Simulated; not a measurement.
# Cl6Ge2, r2SCAN: a self-consistent calculation at fixed positions

Program: an electronic-structure code (development build), plane waves with its own PAW datasets. The cell is a known structure type with other elements put in, then strained and with its atoms displaced. It was generated, and needn't be a real material.

## Input

Lengths are in Å, energies in eV and positions fractional. Keys for the starting density, mixing and convergence are left out.

```yaml
crystal:
  lattice:
    - [3.242729, 5.649981, -0.00149]
    - [3.216291, -5.634651, -0.010166]
    - [2.330657, 0.000102, -6.915948]
  atoms:
    - { symbol: Cl, position: [0.764143, 0.751102, 0.752071] }
    - { symbol: Cl, position: [0.245201, 0.234323, 0.272428] }
    - { symbol: Cl, position: [0.408994, 0.127112, 0.75211] }
    - { symbol: Cl, position: [0.882896, 0.619473, 0.270146] }
    - { symbol: Cl, position: [0.615867, 0.891395, 0.219017] }
    - { symbol: Cl, position: [0.139042, 0.398044, 0.790687] }
    - { symbol: Ge, position: [0.44296, 0.426576, 0.652531] }
    - { symbol: Ge, position: [0.52756, 0.587955, 0.302882] }
kpoints:
  mp_grid: { grid: [4, 4, 3], shift: [0.5, 0.5, 0.5] }
magnetization:
  spin_polarized: false
scf:
  occupations: { method: fermi_dirac }
  lower_state_search: "off"
hamiltonian:
  pseudopotentials: { kind: paw }
  xc: r2scan
basis:
  ecutwfc: 500
```

## Result

- Free energy: -15110.2427 eV per cell, -1888.7803 eV per atom (its zero depends on the PAW datasets)
- Energy extrapolated to zero smearing: -15110.2427 eV per cell
- Valence electrons: 70
- k-points at the start of the run: 24
- Spin: not polarised

Electrons near each atom are the smooth valence density's integral over a sphere (radii in Å: Cl 1.28, Ge 1.40). The spheres may overlap, only waves up to 11 Å⁻¹ are summed, and the values aren't ionic charges.

| Atom | Electrons |
|---|---|
| Cl 1 | 6.16 |
| Cl 2 | 6.21 |
| Cl 3 | 6.55 |
| Cl 4 | 6.26 |
| Cl 5 | 6.82 |
| Cl 6 | 6.42 |
| Ge 7 | 14.06 |
| Ge 8 | 14.28 |

Long-wave Fourier components of the smooth valence density, as its integral over the cell times exp(-iG·r), in electrons:

| h k l | d, Å | Re | Im |
|---|---|---|---|
| 0 0 1 | 6.912 | -10.2 | -1.40 |
| 1 -1 0 | 5.642 | 32.1 | 2.31 |
| 1 0 0 | 5.389 | -23.4 | -1.91 |
| 0 1 0 | 5.367 | -20.8 | 1.03 |
| 1 0 1 | 4.986 | 18.2 | 2.63 |
| 0 1 1 | 4.973 | 22.7 | 0.93 |
| 1 -1 -1 | 4.374 | -15.5 | 2.81 |
| 1 -1 1 | 4.367 | -5.98 | 1.42 |
| 1 0 -1 | 3.766 | 1.33 | 0.45 |
| 0 1 -1 | 3.756 | -3.17 | 1.15 |
| 0 0 2 | 3.456 | -35.0 | -0.44 |
| 1 0 2 | 3.373 | 9.95 | 5.11 |
| 0 1 2 | 3.371 | 4.42 | -3.04 |
| 2 -1 0 | 3.211 | -17.1 | -4.73 |

This state isn't known to be the ground state.
